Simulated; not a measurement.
# Zr2S, r2SCAN: a self-consistent calculation at fixed positions

Program: an electronic-structure code (development build), plane waves with its own PAW datasets. The cell is a known structure type with other elements put in, at an estimated volume. It was generated, and needn't be a real material.

## Input

Lengths are in Å, energies in eV and positions fractional. Keys for the starting density, mixing and convergence are left out.

```yaml
crystal:
  lattice:
    - [0.0, 3.272026, 0.0]
    - [3.272026, 0.0, 0.0]
    - [1.636013, 1.636013, -5.750046]
  atoms:
    - { symbol: Zr, position: [0.34, 0.34, 0.32] }
    - { symbol: Zr, position: [0.66, 0.66, 0.68] }
    - { symbol: S, position: [0.0, 0.0, 0.0] }
kpoints:
  mp_grid: { grid: [6, 6, 3], shift: [0.5, 0.5, 0.5] }
magnetization:
  spin_polarized: false
scf:
  occupations: { method: fermi_dirac }
  lower_state_search: "off"
hamiltonian:
  pseudopotentials: { kind: paw }
  xc: r2scan
basis:
  ecutwfc: 500
```

## Result

- Free energy: -9298.2022 eV per cell, -3099.4007 eV per atom (its zero depends on the PAW datasets)
- Energy extrapolated to zero smearing: -9298.1697 eV per cell
- Valence electrons: 30
- k-points at the start of the run: 33
- Spin: not polarised

Electrons near each atom are the smooth valence density's integral over a sphere (radii in Å: Zr 1.40, S 1.32). The spheres may overlap, only waves up to 11 Å⁻¹ are summed, and the values aren't ionic charges.

| Atom | Electrons |
|---|---|
| Zr 1 | 9.97 |
| Zr 2 | 9.97 |
| S 3 | 5.39 |

Long-wave Fourier components of the smooth valence density, as its integral over the cell times exp(-iG·r), in electrons:

| h k l | d, Å | Re | Im |
|---|---|---|---|
| 0 0 1 | 5.750 | -3.55 | 0.00 |
| 0 1 0 | 3.147 | -3.72 | 0.00 |
| 0 1 1 | 3.147 | -3.73 | 0.00 |
| 1 0 0 | 3.147 | -3.72 | 0.00 |
| 1 0 1 | 3.147 | -3.73 | 0.00 |
| 0 0 2 | 2.875 | -4.38 | 0.00 |
| 0 1 2 | 2.489 | 10.9 | 0.00 |
| 0 1 -1 | 2.489 | 10.9 | 0.00 |
| 1 0 2 | 2.489 | 10.9 | 0.00 |
| 1 0 -1 | 2.489 | 10.9 | 0.00 |
| 1 1 1 | 2.314 | 9.56 | 0.00 |
| 1 -1 0 | 2.314 | 9.56 | 0.00 |
| 1 1 0 | 2.146 | -1.89 | 0.00 |
| 1 1 2 | 2.146 | -1.89 | 0.00 |

This state isn't known to be the ground state.
